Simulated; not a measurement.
# PbAu2P3, HSE06: a self-consistent calculation at fixed positions

Program: an electronic-structure code (development build), plane waves with its own PAW datasets. The system is an isolated atom, molecule or cluster in a periodic box.

## Input

Lengths are in Å, energies in eV and positions fractional. Keys for the starting density, mixing and convergence are left out.

```yaml
crystal:
  lattice:
    - [11.989626, 0.0, 0.0]
    - [0.0, 11.332261, 0.0]
    - [0.0, 0.0, 14.58451]
  atoms:
    - { symbol: Pb, position: [0.346593851, 0.62465354, 0.597612343], spin: 0.1667 }
    - { symbol: Au, position: [0.526225898, 0.488861021, 0.520919801], spin: 0.1667 }
    - { symbol: P, position: [0.625813877, 0.463367567, 0.658333268], spin: 0.1667 }
    - { symbol: P, position: [0.456797971, 0.483113493, 0.365701603], spin: 0.1667 }
    - { symbol: Au, position: [0.589726241, 0.367586423, 0.27488389], spin: 0.1667 }
    - { symbol: P, position: [0.653406149, 0.632413577, 0.72511611], spin: 0.1667 }
kpoints:
  mp_grid: { grid: [1, 1, 1], shift: [0, 0, 0] }
magnetization:
  spin_polarized: true
scf:
  occupations: { method: fermi_dirac }
hamiltonian:
  pseudopotentials: { kind: paw }
  xc: hse06
basis:
  ecutwfc: 420
```

## Result

- Free energy: -40475.3472 eV per cell, -6745.8912 eV per atom (its zero depends on the PAW datasets)
- Valence electrons: 67
- k-points at the start of the run: 1
- Spin: collinear
- Total spin moment of the cell: about 1.0 μB

Electrons near each atom are the smooth valence density's integral over a sphere (radii in Å: Pb 1.40, Au 1.40, P 1.39). The spheres may overlap, only waves up to 11 Å⁻¹ are summed, and the values aren't ionic charges. The spin moments are the program's own, from other spheres that don't overlap.

| Atom | Electrons | Spin moment, μB |
|---|---|---|
| Pb 1 | 11.79 | -0.25 |
| Au 2 | 17.91 | 0.02 |
| P 3 | 4.41 | -0.09 |
| P 4 | 4.19 | 0.49 |
| Au 5 | 17.70 | 0.03 |
| P 6 | 4.12 | 0.40 |

Long-wave Fourier components of the smooth valence density, as its integral over the cell times exp(-iG·r), in electrons:

| h k l | d, Å | Re | Im |
|---|---|---|---|
| 0 0 1 | 14.585 | -38.8 | -3.07 |
| 1 0 0 | 11.990 | -51.8 | 8.05 |
| 0 1 0 | 11.332 | -52.3 | -3.75 |
| 1 0 1 | 9.262 | 38.7 | 9.13 |
| 1 0 -1 | 9.262 | 23.3 | -4.04 |
| 0 1 1 | 8.948 | 12.0 | -2.38 |
| 0 1 -1 | 8.948 | 53.4 | -4.73 |
| 1 1 0 | 8.236 | 53.6 | 0.22 |
| 1 -1 0 | 8.236 | 29.3 | -12.8 |
| 0 0 2 | 7.292 | -1.89 | -11.5 |
| 1 1 1 | 7.171 | -23.2 | -8.30 |
| 1 1 -1 | 7.171 | -44.3 | 8.28 |
| 1 -1 1 | 7.171 | -39.2 | -0.77 |
| 1 -1 -1 | 7.171 | -1.04 | -2.29 |

This state isn't known to be the ground state.
